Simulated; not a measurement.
# Ir4Sb4S4, r2SCAN with spin-orbit coupling: a self-consistent calculation at fixed positions

Program: an electronic-structure code (development build), plane waves with its own PAW datasets. The cell is strained, with displaced atoms. It was generated, and needn't be a real material.

## Input

Lengths are in Å, energies in eV and positions fractional. Keys for the starting density, mixing and convergence are left out.

```yaml
crystal:
  lattice:
    - [6.147386, 0.002089, 0.000985]
    - [0.002089, 6.147159, 0.003006]
    - [0.000985, 0.003006, 6.150331]
  atoms:
    - { symbol: Ir, position: [0.058609, 0.292332, 0.015104] }
    - { symbol: Ir, position: [0.972536, 0.715808, 0.478937] }
    - { symbol: Ir, position: [0.498244, 0.264833, 0.466691] }
    - { symbol: Ir, position: [0.475277, 0.724757, 0.980673] }
    - { symbol: Sb, position: [0.462734, 0.637924, 0.422678] }
    - { symbol: Sb, position: [0.645184, 0.347642, 0.861979] }
    - { symbol: Sb, position: [0.152879, 0.610576, 0.866585] }
    - { symbol: Sb, position: [0.880705, 0.372375, 0.376654] }
    - { symbol: S, position: [0.597783, 0.845419, 0.616531] }
    - { symbol: S, position: [0.412529, 0.09512, 0.108786] }
    - { symbol: S, position: [0.851009, 0.888089, 0.131404] }
    - { symbol: S, position: [0.111051, 0.080996, 0.588028] }
kpoints:
  mp_grid: { grid: [3, 3, 3], shift: [0.0, 0.0, 0.0] }
magnetization:
  noncollinear: true
  spin_orbit: true
scf:
  occupations: { method: fermi_dirac }
hamiltonian:
  pseudopotentials: { kind: paw_fr }
  xc: r2scan
basis:
  ecutwfc: 500
```

## Result

- Free energy: -77266.8481 eV per cell, -6438.9040 eV per atom (its zero depends on the PAW datasets)
- Energy extrapolated to zero smearing: -77266.8320 eV per cell
- Valence electrons: 152
- k-points at the start of the run: 14
- Spin: spinor wavefunctions, with every site's spin moment under 0.01 μB

Electrons near each atom are the smooth valence density's integral over a sphere (radii in Å: Ir 1.40, Sb 1.40, S 1.32). The spheres may overlap, only waves up to 11 Å⁻¹ are summed, and the values aren't ionic charges.

| Atom | Electrons |
|---|---|
| Ir 1 | 16.23 |
| Ir 2 | 16.20 |
| Ir 3 | 16.22 |
| Ir 4 | 16.34 |
| Sb 5 | 13.92 |
| Sb 6 | 13.15 |
| Sb 7 | 13.82 |
| Sb 8 | 13.60 |
| S 9 | 5.96 |
| S 10 | 5.40 |
| S 11 | 5.25 |
| S 12 | 5.27 |

Long-wave Fourier components of the smooth valence density, as the integral over the cell of the density times exp(-iG·r), in electrons:

| h k l | d, Å | Re | Im |
|---|---|---|---|
| 0 0 1 | 6.150 | -4.00 | -1.20 |
| 1 0 0 | 6.147 | -5.94 | 1.15 |
| 0 1 0 | 6.147 | -30.6 | 0.44 |
| 0 1 1 | 4.350 | -3.93 | -6.02 |
| 1 0 1 | 4.349 | 6.96 | -14.3 |
| 1 1 0 | 4.348 | 7.02 | -4.83 |
| 1 0 -1 | 4.347 | -3.37 | -8.31 |
| 0 1 -1 | 4.346 | 4.94 | -0.60 |
| 1 -1 0 | 4.345 | -11.9 | 3.42 |
| 1 1 1 | 3.552 | -9.51 | -9.82 |
| 1 -1 -1 | 3.550 | -8.91 | 33.6 |
| 1 1 -1 | 3.549 | 7.01 | -23.5 |
| 1 -1 1 | 3.548 | -3.81 | 24.6 |
| 0 0 2 | 3.075 | 43.9 | 31.2 |

This state isn't known to be the ground state.
